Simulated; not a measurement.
# F4Au, r2SCAN: a self-consistent calculation at fixed positions

Program: an electronic-structure code (development build), plane waves with its own PAW datasets. The system is an isolated atom, molecule or cluster in a periodic box.

## Input

Lengths are in Å, energies in eV and positions fractional. Keys for the starting density, mixing and convergence are left out.

```yaml
crystal:
  lattice:
    - [10.073386, 0.0, 0.0]
    - [0.0, 11.267827, 0.0]
    - [0.0, 0.0, 10.259397]
  atoms:
    - { symbol: F, position: [0.63575222, 0.506858929, 0.642356316] }
    - { symbol: F, position: [0.518771032, 0.325635832, 0.488846322] }
    - { symbol: F, position: [0.47709276, 0.674364168, 0.513935683] }
    - { symbol: F, position: [0.36424778, 0.50016174, 0.357643684] }
    - { symbol: Au, position: [0.496828464, 0.503173647, 0.50024008] }
kpoints:
  mp_grid: { grid: [1, 1, 1], shift: [0.0, 0.0, 0.0] }
magnetization:
  spin_polarized: false
scf:
  occupations: { method: fermi_dirac }
  lower_state_search: "off"
hamiltonian:
  pseudopotentials: { kind: paw }
  xc: r2scan
total_charge: 1
basis:
  ecutwfc: 500
```

## Result

- Free energy: -16383.7873 eV per cell, -3276.7575 eV per atom (its zero depends on the PAW datasets)
- Energy extrapolated to zero smearing: -16383.6030 eV per cell
- Valence electrons: 46
- k-points at the start of the run: 1
- Spin: not polarised

Electrons near each atom are the smooth valence density's integral over a sphere (radii in Å: F 0.96, Au 1.40). The spheres may overlap, only waves up to 11 Å⁻¹ are summed, and the values aren't ionic charges.

| Atom | Electrons |
|---|---|
| F 1 | 6.45 |
| F 2 | 6.46 |
| F 3 | 6.50 |
| F 4 | 6.48 |
| Au 5 | 17.68 |

Long-wave Fourier components of the smooth valence density, as its integral over the cell times exp(-iG·r), in electrons:

| h k l | d, Å | Re | Im |
|---|---|---|---|
| 0 1 0 | 11.268 | -37.4 | 0.65 |
| 0 0 1 | 10.259 | -39.4 | 0.15 |
| 1 0 0 | 10.073 | -39.7 | -0.52 |
| 0 1 1 | 7.586 | 30.0 | -0.58 |
| 0 1 -1 | 7.586 | 32.3 | -0.43 |
| 1 1 0 | 7.510 | 32.9 | -0.09 |
| 1 -1 0 | 7.510 | 30.2 | 0.92 |
| 1 0 1 | 7.188 | 27.5 | 0.36 |
| 1 0 -1 | 7.188 | 42.9 | 0.64 |
| 1 1 1 | 6.060 | -20.0 | -0.06 |
| 1 1 -1 | 6.060 | -37.3 | 0.08 |
| 1 -1 1 | 6.060 | -19.3 | -0.59 |
| 1 -1 -1 | 6.060 | -32.5 | -1.02 |
| 0 2 0 | 5.634 | 21.1 | -1.19 |

This state isn't known to be the ground state.
